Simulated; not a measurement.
# Rh3In3Gd3, PBE: a self-consistent calculation at fixed positions

Program: an electronic-structure code (development build), plane waves with its own PAW datasets. The cell is strained, with displaced atoms. It was generated, and needn't be a real material.

## Input

Lengths are in Å, energies in eV and positions fractional. Keys for the starting density, mixing and convergence are left out.

```yaml
crystal:
  lattice:
    - [7.605055, -0.032302, -0.059309]
    - [-3.830501, 6.572675, -0.050743]
    - [-0.031134, -0.048733, 3.950174]
  atoms:
    - { symbol: Rh, position: [0.318082, 0.655995, 0.997705] }
    - { symbol: Rh, position: [0.670352, 0.332113, 0.990872] }
    - { symbol: Rh, position: [0.014584, 0.994769, 0.506163] }
    - { symbol: In, position: [0.248494, 0.001054, 0.99462] }
    - { symbol: In, position: [0.756606, 0.755004, 0.999314] }
    - { symbol: In, position: [0.002842, 0.24586, 0.024918] }
    - { symbol: Gd, position: [0.575843, 0.004999, 0.510253] }
    - { symbol: Gd, position: [0.419507, 0.425554, 0.490396] }
    - { symbol: Gd, position: [0.999487, 0.588643, 0.496342] }
kpoints:
  mp_grid: { grid: [3, 3, 5], shift: [0.0, 0.0, 0.0] }
magnetization:
  spin_polarized: false
scf:
  occupations: { method: fermi_dirac }
  lower_state_search: "off"
hamiltonian:
  pseudopotentials: { kind: paw }
  xc: pbe
basis:
  ecutwfc: 420
```

## Result

- Free energy: -63983.9489 eV per cell, -7109.3277 eV per atom (its zero depends on the PAW datasets)
- Energy extrapolated to zero smearing: -63982.6762 eV per cell
- Valence electrons: 144
- k-points at the start of the run: 23
- Spin: not polarised

Electrons near each atom are the smooth valence density's integral over a sphere (radii in Å: Rh 1.40, In 1.40, Gd 1.40). The spheres may overlap, only waves up to 11 Å⁻¹ are summed, and the values aren't ionic charges.

| Atom | Electrons |
|---|---|
| Rh 1 | 16.22 |
| Rh 2 | 16.22 |
| Rh 3 | 16.37 |
| In 4 | 11.66 |
| In 5 | 11.59 |
| In 6 | 11.58 |
| Gd 7 | 15.86 |
| Gd 8 | 15.87 |
| Gd 9 | 15.90 |

Long-wave Fourier components of the smooth valence density, as its integral over the cell times exp(-iG·r), in electrons:

| h k l | d, Å | Re | Im |
|---|---|---|---|
| 1 -1 0 | 6.603 | -0.65 | -3.02 |
| 0 1 0 | 6.555 | -0.42 | 0.55 |
| 1 0 0 | 6.553 | 1.51 | -2.48 |
| 0 0 1 | 3.949 | 2.26 | 0.10 |
| 1 -2 0 | 3.803 | 11.9 | 1.02 |
| 2 -1 0 | 3.802 | 15.9 | -7.11 |
| 1 1 0 | 3.775 | 14.4 | 6.66 |
| 1 0 -1 | 3.422 | -4.06 | 2.38 |
| 0 1 -1 | 3.420 | -5.79 | -3.24 |
| 1 -1 -1 | 3.391 | -8.28 | 3.22 |
| 1 -1 1 | 3.387 | -4.99 | 0.92 |
| 0 1 1 | 3.346 | -7.82 | 0.52 |
| 1 0 1 | 3.344 | -5.72 | -0.75 |
| 2 -2 0 | 3.301 | 16.2 | -0.28 |

This state isn't known to be the ground state.
